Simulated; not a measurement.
# CsI3SnSb, a composed functional: a self-consistent calculation at fixed positions

Program: an electronic-structure code (development build), plane waves with its own PAW datasets. The cell is a crystal's, with a point defect. It was generated, and needn't be a real material.

## Input

Lengths are in Å, energies in eV and positions fractional. Keys for the starting density, mixing and convergence are left out.

```yaml
crystal:
  lattice:
    - [6.505929, -0.025681, 0.035391]
    - [-0.025681, 6.645477, -0.050888]
    - [0.035391, -0.050888, 6.50442]
  atoms:
    - { symbol: Cs, position: [0.993085, 0.042955, 0.997707] }
    - { symbol: I, position: [0.9895, 0.493162, 0.511046] }
    - { symbol: I, position: [0.49806, 0.003548, 0.538988] }
    - { symbol: I, position: [0.521607, 0.497426, 0.034976] }
    - { symbol: Sn, position: [0.525734, 0.481615, 0.491335] }
    - { symbol: Sb, position: [0.741885, 0.54047, 0.727519] }
kpoints:
  mp_grid: { grid: [3, 3, 3], shift: [0.0, 0.5, 0.5] }
magnetization:
  spin_polarized: false
scf:
  occupations: { method: fermi_dirac, width: 0.0265 }
  lower_state_search: "off"
hamiltonian:
  pseudopotentials: { kind: paw }
  xc:
    exchange: { pbe: { weight: 1.0, kappa: 1.291, mu: 0.1259 } }
    correlation: lda
basis:
  ecutwfc: 420
```

## Result

- Free energy: -40561.6302 eV per cell, -6760.2717 eV per atom (its zero depends on the PAW datasets)
- Energy extrapolated to zero smearing: -40561.6255 eV per cell
- Valence electrons: 89
- k-points at the start of the run: 14
- Spin: not polarised

Electrons near each atom are the smooth valence density's integral over a sphere (radii in Å: Cs 1.40, I 1.40, Sn 1.40, Sb 1.40). The spheres may overlap, only waves up to 11 Å⁻¹ are summed, and the values aren't ionic charges.

| Atom | Electrons |
|---|---|
| Cs 1 | 6.68 |
| I 2 | 15.58 |
| I 3 | 15.11 |
| I 4 | 15.27 |
| Sn 5 | 12.71 |
| Sb 6 | 14.37 |

Long-wave Fourier components of the smooth valence density, as its integral over the cell times exp(-iG·r), in electrons:

| h k l | d, Å | Re | Im |
|---|---|---|---|
| 0 1 0 | 6.645 | -33.3 | -1.13 |
| 1 0 0 | 6.505 | -21.0 | 18.2 |
| 0 0 1 | 6.504 | -22.2 | 13.9 |
| 0 1 -1 | 4.684 | 7.64 | 5.32 |
| 1 -1 0 | 4.667 | 5.45 | -15.3 |
| 1 1 0 | 4.631 | 0.06 | -16.0 |
| 1 0 1 | 4.624 | -8.33 | -1.38 |
| 0 1 1 | 4.612 | 1.65 | -5.17 |
| 1 0 -1 | 4.575 | 14.0 | -2.60 |
| 1 -1 1 | 3.825 | 39.6 | 0.63 |
| 1 1 -1 | 3.778 | 20.2 | 9.68 |
| 1 1 1 | 3.767 | 40.0 | -8.24 |
| 1 -1 -1 | 3.759 | 20.0 | 7.78 |
| 0 2 0 | 3.322 | 53.0 | -3.75 |

This state isn't known to be the ground state.
